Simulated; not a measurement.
# K2Sb2Mn2, a composed functional +U: a self-consistent calculation at fixed positions

Program: an electronic-structure code (development build), plane waves with its own PAW datasets. The cell is strained, with displaced atoms. It was generated, and needn't be a real material.

## Input

Lengths are in Å, energies in eV and positions fractional. Keys for the starting density, mixing and convergence are left out.

```yaml
crystal:
  lattice:
    - [4.628621, -0.006795, -0.023363]
    - [-0.006795, 4.677247, -0.021711]
    - [-0.040987, -0.038089, 8.124198]
  atoms:
    - { symbol: K, position: [0.017149, 0.491631, 0.66212] }
    - { symbol: K, position: [0.464106, 0.001373, 0.348676] }
    - { symbol: Sb, position: [0.004009, 0.463296, 0.199615] }
    - { symbol: Sb, position: [0.526643, 0.994959, 0.80138] }
    - { symbol: Mn, position: [0.022159, 0.989441, 0.989863] }
    - { symbol: Mn, position: [0.502754, 0.491543, 0.983769] }
kpoints:
  mp_grid: { grid: [4, 4, 3], shift: [0.5, 0.0, 0.0] }
magnetization:
  spin_polarized: false
scf:
  occupations: { method: fermi_dirac }
  lower_state_search: "off"
hamiltonian:
  pseudopotentials: { kind: paw }
  xc: { exchange: r2scan, correlation: pbesol }
  hubbard:
    projectors: all-electron-ortho-atomic
    sites: [{ species: Mn, l: d, u: 6.02, j: 0.96 }]
basis:
  ecutwfc: 500
```

## Result

- Free energy: -23916.3301 eV per cell, -3986.0550 eV per atom (its zero depends on the PAW datasets)
- Energy extrapolated to zero smearing: -23916.2876 eV per cell
- Valence electrons: 78
- k-points at the start of the run: 24
- Spin: not polarised

Electrons near each atom are the smooth valence density's integral over a sphere (radii in Å: K 1.40, Sb 1.40, Mn 1.40). The spheres may overlap, only waves up to 11 Å⁻¹ are summed, and the values aren't ionic charges.

| Atom | Electrons |
|---|---|
| K 1 | 7.86 |
| K 2 | 7.86 |
| Sb 3 | 13.15 |
| Sb 4 | 13.23 |
| Mn 5 | 14.07 |
| Mn 6 | 14.07 |

Eigenvalues of the Hubbard occupation matrices (for one spin):

- Mn 5 3d: 0.04 0.05 0.89 0.94 0.97
- Mn 6 3d: 0.04 0.05 0.91 0.92 0.97

Long-wave Fourier components of the smooth valence density, as its integral over the cell times exp(-iG·r), in electrons:

| h k l | d, Å | Re | Im |
|---|---|---|---|
| 0 0 1 | 8.124 | 28.0 | 2.60 |
| 0 1 0 | 4.677 | 0.30 | -2.64 |
| 1 0 0 | 4.628 | 0.17 | -2.09 |
| 0 1 -1 | 4.070 | 2.31 | -10.2 |
| 0 0 2 | 4.062 | 0.99 | 4.42 |
| 1 0 -1 | 4.039 | 2.68 | 11.2 |
| 0 1 1 | 4.037 | -2.62 | 9.25 |
| 1 0 1 | 4.004 | -2.30 | -10.8 |
| 1 -1 0 | 3.295 | -7.67 | 0.92 |
| 1 1 0 | 3.285 | -7.78 | -1.93 |
| 0 1 -2 | 3.081 | 2.20 | -17.6 |
| 1 0 -2 | 3.068 | -0.48 | 19.2 |
| 1 1 -1 | 3.060 | 25.0 | -1.44 |
| 1 -1 -1 | 3.054 | 21.9 | -2.75 |

A later search on this cell and these settings reached a lower state, so the state above isn't the ground state.
